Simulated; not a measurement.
# BGa4GeLi, HSE06: a self-consistent calculation at fixed positions

Program: an electronic-structure code (development build), plane waves with its own PAW datasets. The cell is a known structure type with other elements put in, at an estimated volume. It was generated, and needn't be a real material.

## Input

Lengths are in Å, energies in eV and positions fractional. Keys for the starting density, mixing and convergence are left out.

```yaml
crystal:
  lattice:
    - [0.0, 5.30016, 0.0]
    - [5.30016, 0.0, 0.0]
    - [2.65008, 2.65008, -4.0626]
  atoms:
    - { symbol: B, position: [0.75, 0.25, 0.5] }
    - { symbol: Ga, position: [0.4177, 0.3012, 0.7358] }
    - { symbol: Ga, position: [0.6988, 0.1535, 0.2642] }
    - { symbol: Ga, position: [0.8465, 0.963, 0.7358] }
    - { symbol: Ga, position: [0.037, 0.5823, 0.2642] }
    - { symbol: Ge, position: [0.0, 0.0, 0.0] }
    - { symbol: Li, position: [0.5, 0.5, 0.0] }
kpoints:
  mp_grid: { grid: [2, 2, 3], shift: [0, 0, 0] }
magnetization:
  spin_polarized: false
scf:
  occupations: { method: fermi_dirac }
hamiltonian:
  pseudopotentials: { kind: paw }
  xc: hse06
basis:
  ecutwfc: 420
```

## Result

The hybrid ran on the mesh above. Its free energy and density were then corrected to a 4×4×5 mesh, by adding the change that a PBE run showed between the two meshes.

- Free energy: -19778.5468 eV per cell, -2825.5067 eV per atom (its zero depends on the PAW datasets)
- Valence electrons: 72
- k-points at the start of the run: 8
- Spin: not polarised

Electrons near each atom are the smooth valence density's integral over a sphere (radii in Å: B 1.15, Ga 1.40, Ge 1.40, Li 1.40). The spheres may overlap, only waves up to 11 Å⁻¹ are summed, and the values aren't ionic charges.

| Atom | Electrons |
|---|---|
| B 1 | 4.34 |
| Ga 2 | 12.82 |
| Ga 3 | 12.82 |
| Ga 4 | 12.82 |
| Ga 5 | 12.82 |
| Ge 6 | 14.39 |
| Li 7 | 3.05 |

Long-wave Fourier components of the smooth valence density, as its integral over the cell times exp(-iG·r), in electrons:

| h k l | d, Å | Re | Im |
|---|---|---|---|
| 0 1 0 | 4.439 | 13.2 | -13.5 |
| 0 1 1 | 4.439 | 13.2 | 13.5 |
| 1 0 0 | 4.439 | 13.2 | 13.5 |
| 1 0 1 | 4.439 | 13.2 | -13.5 |
| 0 0 1 | 4.063 | 7.67 | 0.00 |
| 1 1 1 | 3.748 | 6.58 | 0.00 |
| 1 -1 0 | 3.748 | 6.58 | 0.00 |
| 1 1 0 | 2.755 | 12.8 | 29.3 |
| 1 1 2 | 2.755 | 12.9 | -29.3 |
| 1 -1 1 | 2.755 | 12.9 | 29.3 |
| 1 -1 -1 | 2.755 | 12.9 | -29.3 |
| 0 2 1 | 2.650 | -11.9 | 0.00 |
| 2 0 1 | 2.650 | -11.9 | 0.00 |
| 0 1 2 | 2.412 | 3.50 | 5.63 |

This state isn't known to be the ground state.
